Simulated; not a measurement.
# La3In, a composed functional: a self-consistent calculation at fixed positions

Program: an electronic-structure code (development build), plane waves with its own PAW datasets. The cell matches entry 1538828 of the Crystallography Open Database, at 0.972 times its volume per atom.

## Input

Lengths are in Å, energies in eV and positions fractional. Keys for the starting density, mixing and convergence are left out.

```yaml
crystal:
  lattice:
    - [5.03732597, 0.0, 0.0]
    - [0.0, 5.03732597, 0.0]
    - [0.0, 0.0, 5.03732597]
  atoms:
    - { symbol: La, position: [0.0, 0.5, 0.5] }
    - { symbol: La, position: [0.5, 0.0, 0.5] }
    - { symbol: La, position: [0.5, 0.5, 0.0] }
    - { symbol: In, position: [0.0, 0.0, 0.0] }
kpoints:
  mp_grid: { grid: [4, 4, 4], shift: [0.5, 0.5, 0.5] }
magnetization:
  spin_polarized: false
scf:
  occupations: { method: fermi_dirac }
  lower_state_search: "off"
hamiltonian:
  pseudopotentials: { kind: paw }
  xc: { exchange: { b88: 0.58, slater: 0.42 }, correlation: pbe }
basis:
  ecutwfc: 420
```

## Result

- Free energy: -24020.0883 eV per cell, -6005.0221 eV per atom (its zero depends on the PAW datasets)
- Energy extrapolated to zero smearing: -24019.9996 eV per cell
- Valence electrons: 46
- k-points at the start of the run: 4
- Spin: not polarised

Electrons near each atom are the smooth valence density's integral over a sphere (radii in Å: La 1.40, In 1.40). The spheres may overlap, only waves up to 11 Å⁻¹ are summed, and the values aren't ionic charges.

| Atom | Electrons |
|---|---|
| La 1 | 8.29 |
| La 2 | 8.29 |
| La 3 | 8.29 |
| In 4 | 11.48 |

Long-wave Fourier components of the smooth valence density, as its integral over the cell times exp(-iG·r), in electrons:

| h k l | d, Å | Re | Im |
|---|---|---|---|
| 0 0 1 | 5.037 | 3.14 | 0.00 |
| 0 1 0 | 5.037 | 3.14 | 0.00 |
| 1 0 0 | 5.037 | 3.14 | 0.00 |
| 0 1 1 | 3.562 | 3.59 | 0.00 |
| 0 1 -1 | 3.562 | 3.59 | 0.00 |
| 1 0 1 | 3.562 | 3.59 | 0.00 |
| 1 0 -1 | 3.562 | 3.59 | 0.00 |
| 1 1 0 | 3.562 | 3.59 | 0.00 |
| 1 -1 0 | 3.562 | 3.59 | 0.00 |
| 1 1 1 | 2.908 | 18.5 | 0.00 |
| 1 1 -1 | 2.908 | 18.5 | 0.00 |
| 1 -1 1 | 2.908 | 18.5 | 0.00 |
| 1 -1 -1 | 2.908 | 18.5 | 0.00 |
| 0 0 2 | 2.519 | 14.7 | 0.00 |

This state isn't known to be the ground state.
